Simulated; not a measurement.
# Ti2Pr2Ge2, LDA: a self-consistent calculation at fixed positions

Program: an electronic-structure code (development build), plane waves with its own PAW datasets. The cell matches entry 1526895 of the Crystallography Open Database, at 0.981 times its volume per atom.

## Input

Lengths are in Å, energies in eV and positions fractional. Keys for the starting density, mixing and convergence are left out.

```yaml
crystal:
  lattice:
    - [4.09082068, 0.0, 0.0]
    - [0.0, 4.09082068, 0.0]
    - [0.0, 0.0, 7.82194326]
  atoms:
    - { symbol: Ti, position: [0.75, 0.25, 0.0], spin: 1, spin_axis: [0.44721, 0.0, 0.89443] }
    - { symbol: Ti, position: [0.25, 0.75, 0.0], spin: 1, spin_axis: [0.44721, 0.0, -0.89443] }
    - { symbol: Pr, position: [0.25, 0.25, 0.65], spin: 2, spin_axis: [0.44721, 0.0, 0.89443] }
    - { symbol: Pr, position: [0.75, 0.75, 0.35], spin: 2, spin_axis: [0.44721, 0.0, -0.89443] }
    - { symbol: Ge, position: [0.25, 0.25, 0.222] }
    - { symbol: Ge, position: [0.75, 0.75, 0.778] }
kpoints:
  mp_grid: { grid: [5, 5, 3], shift: [0.0, 0.0, 0.5] }
magnetization:
  noncollinear: true
  spin_orbit: false
scf:
  occupations: { method: fermi_dirac }
hamiltonian:
  pseudopotentials: { kind: paw }
  xc: lda
basis:
  ecutwfc: 420
```

## Result

- Free energy: -26839.8264 eV per cell, -4473.3044 eV per atom (its zero depends on the PAW datasets)
- Energy extrapolated to zero smearing: -26839.4307 eV per cell
- Valence electrons: 78
- k-points at the start of the run: 18
- Spin: spinor wavefunctions
- Total spin moment of the cell: about (4.9, 0.0, 0.0) μB

Electrons near each atom are the smooth valence density's integral over a sphere (radii in Å: Ti 1.40, Pr 1.40, Ge 1.40). The spheres may overlap, only waves up to 11 Å⁻¹ are summed, and the values aren't ionic charges. The spin moments are the program's own, under a smooth weight round each atom that overlaps its neighbours', so an atom can show some of a neighbour's spin and they needn't add up to the total.

| Atom | Electrons | Spin moment (x, y, z), μB |
|---|---|---|
| Ti 1 | 10.98 | -0.03, 0.00, 0.00 |
| Ti 2 | 10.98 | -0.03, 0.00, 0.00 |
| Pr 3 | 10.49 | 1.97, 0.00, 0.00 |
| Pr 4 | 10.49 | 1.97, 0.00, 0.00 |
| Ge 5 | 13.20 | -0.01, 0.00, 0.00 |
| Ge 6 | 13.20 | -0.01, 0.00, 0.00 |

Long-wave Fourier components of the smooth valence density, as its integral over the cell times exp(-iG·r), in electrons:

| h k l | d, Å | Re | Im |
|---|---|---|---|
| 0 0 1 | 7.822 | 13.4 | 0.00 |
| 0 0 2 | 3.911 | -8.25 | 0.00 |
| 0 1 1 | 3.625 | -9.66 | 0.00 |
| 0 1 -1 | 3.625 | 9.66 | 0.00 |
| 1 0 1 | 3.625 | -9.66 | 0.00 |
| 1 0 -1 | 3.625 | 9.66 | 0.00 |
| 1 1 0 | 2.893 | -15.6 | 0.00 |
| 1 -1 0 | 2.893 | 15.6 | 0.00 |
| 0 1 2 | 2.827 | -16.1 | 0.00 |
| 0 1 -2 | 2.827 | 16.1 | 0.00 |
| 1 0 2 | 2.827 | -16.1 | 0.00 |
| 1 0 -2 | 2.827 | 16.1 | 0.00 |
| 1 1 1 | 2.713 | 15.8 | 0.00 |
| 1 1 -1 | 2.713 | 15.8 | 0.00 |

This state isn't known to be the ground state. An open f shell has many self-consistent states, and a run often ends in a higher one.
